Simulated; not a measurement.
# Ir3Mn9N3, PBE +U: a self-consistent calculation at fixed positions

Program: an electronic-structure code (development build), plane waves with its own PAW datasets. The cell is a slab in vacuum. It was generated, and needn't be a real material.

## Input

Lengths are in Å, energies in eV and positions fractional. Keys for the starting density, mixing and convergence are left out.

```yaml
crystal:
  lattice:
    - [3.905725, 0.0, 0.0]
    - [-0.037994, -3.875635, 0.0]
    - [0.0, 0.0, 20.948871]
  atoms:
    - { symbol: Ir, position: [0.053988, 0.942953, 0.139804], spin: 1.0 }
    - { symbol: Ir, position: [0.991866, 0.022647, 0.334813], spin: 1.0 }
    - { symbol: Ir, position: [0.997559, 0.961635, 0.518306], spin: 1.0 }
    - { symbol: Mn, position: [0.934579, 0.488035, 0.036205], spin: -4.5 }
    - { symbol: Mn, position: [0.97427, 0.473174, 0.240441], spin: -4.5 }
    - { symbol: Mn, position: [0.985047, 0.445564, 0.430355], spin: -4.5 }
    - { symbol: Mn, position: [0.474958, 0.521173, 0.140092], spin: -4.5 }
    - { symbol: Mn, position: [0.509264, 0.475764, 0.335476], spin: -4.5 }
    - { symbol: Mn, position: [0.502063, 0.480051, 0.514204], spin: -4.5 }
    - { symbol: Mn, position: [0.511221, 0.926374, 0.038038], spin: -4.5 }
    - { symbol: Mn, position: [0.490565, 0.997277, 0.237849], spin: -4.5 }
    - { symbol: Mn, position: [0.490568, 0.982167, 0.432224], spin: -4.5 }
    - { symbol: "N", position: [0.518851, 0.497965, 0.041875] }
    - { symbol: "N", position: [0.455204, 0.550663, 0.234024] }
    - { symbol: "N", position: [0.532297, 0.460609, 0.424196] }
kpoints:
  mp_grid: { grid: [5, 5, 1], shift: [0.0, 0.0, 0.0] }
magnetization:
  spin_polarized: true
scf:
  occupations: { method: fermi_dirac }
hamiltonian:
  pseudopotentials: { kind: paw }
  xc: pbe
  hubbard:
    projectors: atomic
    sites:
      - { species: Ir, l: d, u_eff: 2.25 }
      - { species: Mn, l: d, u_eff: 6.23 }
basis:
  ecutwfc: 420
```

## Result

- Free energy: -72012.3180 eV per cell, -4800.8212 eV per atom (its zero depends on the PAW datasets)
- Energy extrapolated to zero smearing: -72012.2409 eV per cell
- Valence electrons: 201
- k-points at the start of the run: 13
- Spin: collinear

Electrons near each atom are the smooth valence density's integral over a sphere (radii in Å: Ir 1.40, Mn 1.40, N 1.02). The spheres may overlap, only waves up to 11 Å⁻¹ are summed, and the values aren't ionic charges. The spin moments are the program's own, from other spheres that don't overlap.

| Atom | Electrons | Spin moment, μB |
|---|---|---|
| Ir 1 | 16.17 | -0.13 |
| Ir 2 | 16.20 | -0.05 |
| Ir 3 | 16.06 | 0.26 |
| Mn 4 | 15.15 | 2.94 |
| Mn 5 | 14.77 | -3.52 |
| Mn 6 | 15.17 | 3.23 |
| Mn 7 | 14.81 | -3.57 |
| Mn 8 | 14.83 | -3.43 |
| Mn 9 | 14.53 | -3.70 |
| Mn 10 | 15.10 | -3.03 |
| Mn 11 | 15.07 | 3.17 |
| Mn 12 | 15.01 | 3.41 |
| N 13 | 5.47 | 0.04 |
| N 14 | 5.26 | 0.09 |
| N 15 | 5.42 | -0.06 |

Long-wave Fourier components of the smooth valence density, as its integral over the cell times exp(-iG·r), in electrons:

| h k l | d, Å | Re | Im |
|---|---|---|---|
| 0 0 1 | 20.949 | -22.6 | -106 |
| 0 0 2 | 10.474 | 27.7 | -3.97 |
| 0 0 3 | 6.983 | -14.9 | -27.1 |
| 0 0 4 | 5.237 | 26.1 | -9.96 |
| 0 0 5 | 4.190 | -3.80 | -17.6 |
| 1 0 0 | 3.905 | -11.5 | 3.03 |
| 0 1 0 | 3.876 | -11.2 | 4.05 |
| 1 0 1 | 3.839 | -4.08 | 6.70 |
| 1 0 -1 | 3.839 | -1.15 | -6.86 |
| 0 1 1 | 3.811 | -2.83 | 17.8 |
| 0 1 -1 | 3.811 | -3.23 | 5.25 |
| 1 0 2 | 3.659 | -7.86 | 7.21 |
| 1 0 -2 | 3.659 | 2.51 | 6.12 |
| 0 1 2 | 3.635 | 11.0 | 3.82 |

This state isn't known to be the ground state.
